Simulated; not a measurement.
# ClO4GeLi, LDA: a self-consistent calculation at fixed positions

Program: an electronic-structure code (development build), plane waves with its own PAW datasets. The cell is a known structure type with other elements put in, at an estimated volume, with no exact symmetry. It was generated, and needn't be a real material.

## Input

Lengths are in Å, energies in eV and positions fractional. Keys for the starting density, mixing and convergence are left out.

```yaml
crystal:
  lattice:
    - [0.03787581, 4.81059405, 0.07339117]
    - [4.8401956, 0.03787581, -0.0145363]
    - [2.45017804, 2.36798062, -3.63039417]
  atoms:
    - { symbol: Cl, position: [0.726878, 0.268995, 0.480624] }
    - { symbol: O, position: [0.490656, 0.353853, 0.665771] }
    - { symbol: O, position: [0.691525, 0.196015, 0.251479] }
    - { symbol: O, position: [0.792736, 0.900833, 0.770904] }
    - { symbol: O, position: [0.053812, 0.566048, 0.21649] }
    - { symbol: Ge, position: [0.98312, 0.001711, 0.984753] }
    - { symbol: Li, position: [0.504686, 0.501725, 0.994468] }
kpoints:
  mp_grid: { grid: [5, 5, 5], shift: [0.5, 0.0, 0.0] }
magnetization:
  spin_polarized: false
scf:
  occupations: { method: fermi_dirac, width: 0.1078 }
  lower_state_search: "off"
hamiltonian:
  pseudopotentials: { kind: paw }
  xc: lda
basis:
  ecutwfc: 420
```

## Result

- Free energy: -7669.7053 eV per cell, -1095.6722 eV per atom (its zero depends on the PAW datasets)
- Energy extrapolated to zero smearing: -7669.6778 eV per cell
- Valence electrons: 48
- k-points at the start of the run: 63
- Spin: not polarised

Electrons near each atom are the smooth valence density's integral over a sphere (radii in Å: Cl 1.28, O 0.95, Ge 1.40, Li 1.40). The spheres may overlap, only waves up to 11 Å⁻¹ are summed, and the values aren't ionic charges.

| Atom | Electrons |
|---|---|
| Cl 1 | 10.34 |
| O 2 | 6.25 |
| O 3 | 6.06 |
| O 4 | 5.73 |
| O 5 | 5.84 |
| Ge 6 | 13.33 |
| Li 7 | 3.60 |

Long-wave Fourier components of the smooth valence density, as its integral over the cell times exp(-iG·r), in electrons:

| h k l | d, Å | Re | Im |
|---|---|---|---|
| 1 0 0 | 4.076 | 7.66 | 13.3 |
| 0 1 1 | 4.048 | 7.62 | 12.6 |
| 0 1 0 | 4.025 | 6.51 | -8.09 |
| 1 0 1 | 3.963 | 11.7 | -7.33 |
| 0 0 1 | 3.659 | 7.83 | 0.17 |
| 1 1 1 | 3.438 | 4.43 | 0.93 |
| 1 -1 0 | 3.384 | 5.96 | -0.74 |
| 1 1 0 | 2.527 | 13.7 | 12.9 |
| 1 -1 -1 | 2.517 | 11.5 | -10.8 |
| 1 1 2 | 2.484 | 14.9 | -8.11 |
| 1 -1 1 | 2.453 | 10.2 | 16.9 |
| 0 2 1 | 2.420 | 1.82 | -0.82 |
| 2 0 1 | 2.404 | 3.01 | 2.70 |
| 1 0 -1 | 2.203 | 9.93 | 2.59 |

This state isn't known to be the ground state.
